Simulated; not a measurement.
# Hf2Cd2, PBEsol: a self-consistent calculation at fixed positions

Program: an electronic-structure code (development build), plane waves with its own PAW datasets. The cell is a known structure type with other elements put in, then strained and with its atoms displaced. It was generated, and needn't be a real material.

## Input

Lengths are in Å, energies in eV and positions fractional. Keys for the starting density, mixing and convergence are left out.

```yaml
crystal:
  lattice:
    - [4.040769, 0.04527, -0.042552]
    - [0.04527, 3.791792, -0.054125]
    - [-0.075634, -0.096205, 6.478296]
  atoms:
    - { symbol: Hf, position: [0.988983, 0.506606, 0.19869] }
    - { symbol: Hf, position: [0.477036, 0.019081, 0.805388] }
    - { symbol: Cd, position: [0.97793, 0.500985, 0.680326] }
    - { symbol: Cd, position: [0.505423, 0.021808, 0.30708] }
kpoints:
  mp_grid: { grid: [5, 5, 3], shift: [0.0, 0.0, 0.0] }
magnetization:
  spin_polarized: false
scf:
  occupations: { method: fermi_dirac, width: 0.0473 }
  lower_state_search: "off"
hamiltonian:
  pseudopotentials: { kind: paw }
  xc: pbesol
basis:
  ecutwfc: 420
```

## Result

- Free energy: -47561.5902 eV per cell, -11890.3976 eV per atom (its zero depends on the PAW datasets)
- Energy extrapolated to zero smearing: -47561.5712 eV per cell
- Valence electrons: 92
- k-points at the start of the run: 38
- Spin: not polarised

Electrons near each atom are the smooth valence density's integral over a sphere (radii in Å: Hf 1.40, Cd 1.40). The spheres may overlap, only waves up to 11 Å⁻¹ are summed, and the values aren't ionic charges.

| Atom | Electrons |
|---|---|
| Hf 1 | 23.75 |
| Hf 2 | 23.72 |
| Cd 3 | 18.92 |
| Cd 4 | 18.95 |

Long-wave Fourier components of the smooth valence density, as its integral over the cell times exp(-iG·r), in electrons:

| h k l | d, Å | Re | Im |
|---|---|---|---|
| 0 0 1 | 6.475 | 1.38 | -0.76 |
| 1 0 0 | 4.039 | 0.03 | 1.21 |
| 0 1 0 | 3.790 | -0.28 | -3.56 |
| 1 0 -1 | 3.461 | -3.84 | 6.88 |
| 1 0 1 | 3.394 | 0.99 | -9.86 |
| 0 1 -1 | 3.313 | 0.63 | -8.11 |
| 0 0 2 | 3.238 | -48.0 | -0.84 |
| 0 1 1 | 3.231 | 2.34 | 8.25 |
| 1 1 0 | 2.796 | -57.9 | -0.36 |
| 1 -1 0 | 2.733 | -56.4 | -9.07 |
| 1 1 -1 | 2.601 | -4.34 | -0.74 |
| 1 0 -2 | 2.553 | -2.22 | 35.3 |
| 1 1 1 | 2.533 | 2.18 | 0.12 |
| 1 -1 1 | 2.523 | 1.73 | 0.20 |

This state isn't known to be the ground state.
